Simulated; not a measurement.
# Cl12Mo2K4, a composed functional: a self-consistent calculation at fixed positions

Program: an electronic-structure code (development build), plane waves with its own PAW datasets. The cell is a crystal's, with a point defect. It was generated, and needn't be a real material.

## Input

Lengths are in Å, energies in eV and positions fractional. Keys for the starting density, mixing and convergence are left out.

```yaml
crystal:
  lattice:
    - [-4.854728, -0.103224, 4.88895]
    - [5.077213, 0.115454, 5.111436]
    - [0.218678, 10.239086, 0.012229]
  atoms:
    - { symbol: Cl, position: [0.977642, 0.002918, 0.015989] }
    - { symbol: Mo, position: [0.527298, 0.511452, 0.481801] }
    - { symbol: Cl, position: [0.236353, 0.712331, 0.512911] }
    - { symbol: Cl, position: [0.771971, 0.230491, 0.003047] }
    - { symbol: Cl, position: [0.02356, 0.011573, 0.249685] }
    - { symbol: Cl, position: [0.469707, 0.514408, 0.769225] }
    - { symbol: Cl, position: [0.207956, 0.76763, 0.026979] }
    - { symbol: Cl, position: [0.742606, 0.267159, 0.506461] }
    - { symbol: Mo, position: [0.003809, 0.988171, 0.766734] }
    - { symbol: Cl, position: [0.494475, 0.47969, 0.244879] }
    - { symbol: Cl, position: [0.240376, 0.246511, 0.954178] }
    - { symbol: Cl, position: [0.72063, 0.710213, 0.472325] }
    - { symbol: Cl, position: [0.242797, 0.314333, 0.473533] }
    - { symbol: Cl, position: [0.765383, 0.745158, 0.990359] }
    - { symbol: K, position: [0.019418, 0.492235, 0.256267] }
    - { symbol: K, position: [0.511265, 0.993732, 0.765849] }
    - { symbol: K, position: [0.997923, 0.499717, 0.755211] }
    - { symbol: K, position: [0.502841, 0.991029, 0.210011] }
kpoints:
  mp_grid: { grid: [3, 3, 2], shift: [0.5, 0.5, 0.0] }
magnetization:
  spin_polarized: false
scf:
  occupations: { method: fermi_dirac, width: 0.1035 }
  lower_state_search: "off"
hamiltonian:
  pseudopotentials: { kind: paw }
  xc:
    exchange: { pbe: { weight: 1.0, kappa: 0.651, mu: 0.1254 } }
    correlation: lda
basis:
  ecutwfc: 420
```

## Result

- Free energy: -28925.1713 eV per cell, -1606.9540 eV per atom (its zero depends on the PAW datasets)
- Energy extrapolated to zero smearing: -28924.7407 eV per cell
- Valence electrons: 148
- k-points at the start of the run: 10
- Spin: not polarised

Electrons near each atom are the smooth valence density's integral over a sphere (radii in Å: Cl 1.28, Mo 1.40, K 1.40). The spheres may overlap, only waves up to 11 Å⁻¹ are summed, and the values aren't ionic charges.

| Atom | Electrons |
|---|---|
| Cl 1 | 6.30 |
| Mo 2 | 12.99 |
| Cl 3 | 6.21 |
| Cl 4 | 6.19 |
| Cl 5 | 6.21 |
| Cl 6 | 6.14 |
| Cl 7 | 6.16 |
| Cl 8 | 6.25 |
| Mo 9 | 12.20 |
| Cl 10 | 6.21 |
| Cl 11 | 6.14 |
| Cl 12 | 6.59 |
| Cl 13 | 6.26 |
| Cl 14 | 6.17 |
| K 15 | 7.81 |
| K 16 | 7.81 |
| K 17 | 7.81 |
| K 18 | 7.79 |

Long-wave Fourier components of the smooth valence density, as its integral over the cell times exp(-iG·r), in electrons:

| h k l | d, Å | Re | Im |
|---|---|---|---|
| 0 0 1 | 10.232 | -1.27 | 3.99 |
| 0 1 0 | 7.202 | -4.92 | 1.45 |
| 1 0 0 | 6.888 | 2.79 | -0.12 |
| 0 1 1 | 5.980 | 26.6 | 6.30 |
| 0 1 -1 | 5.802 | 27.6 | -7.21 |
| 1 0 -1 | 5.793 | 18.4 | -6.71 |
| 1 0 1 | 5.637 | 18.1 | 5.67 |
| 0 0 2 | 5.116 | 4.00 | 7.98 |
| 1 1 0 | 4.996 | 15.9 | 0.82 |
| 1 -1 0 | 4.959 | 15.8 | 2.61 |
| 1 -1 -1 | 4.540 | -4.15 | -4.20 |
| 1 1 1 | 4.491 | -7.63 | 5.58 |
| 1 1 -1 | 4.488 | -4.78 | -0.08 |
| 1 -1 1 | 4.388 | -5.06 | 2.44 |

This state isn't known to be the ground state.
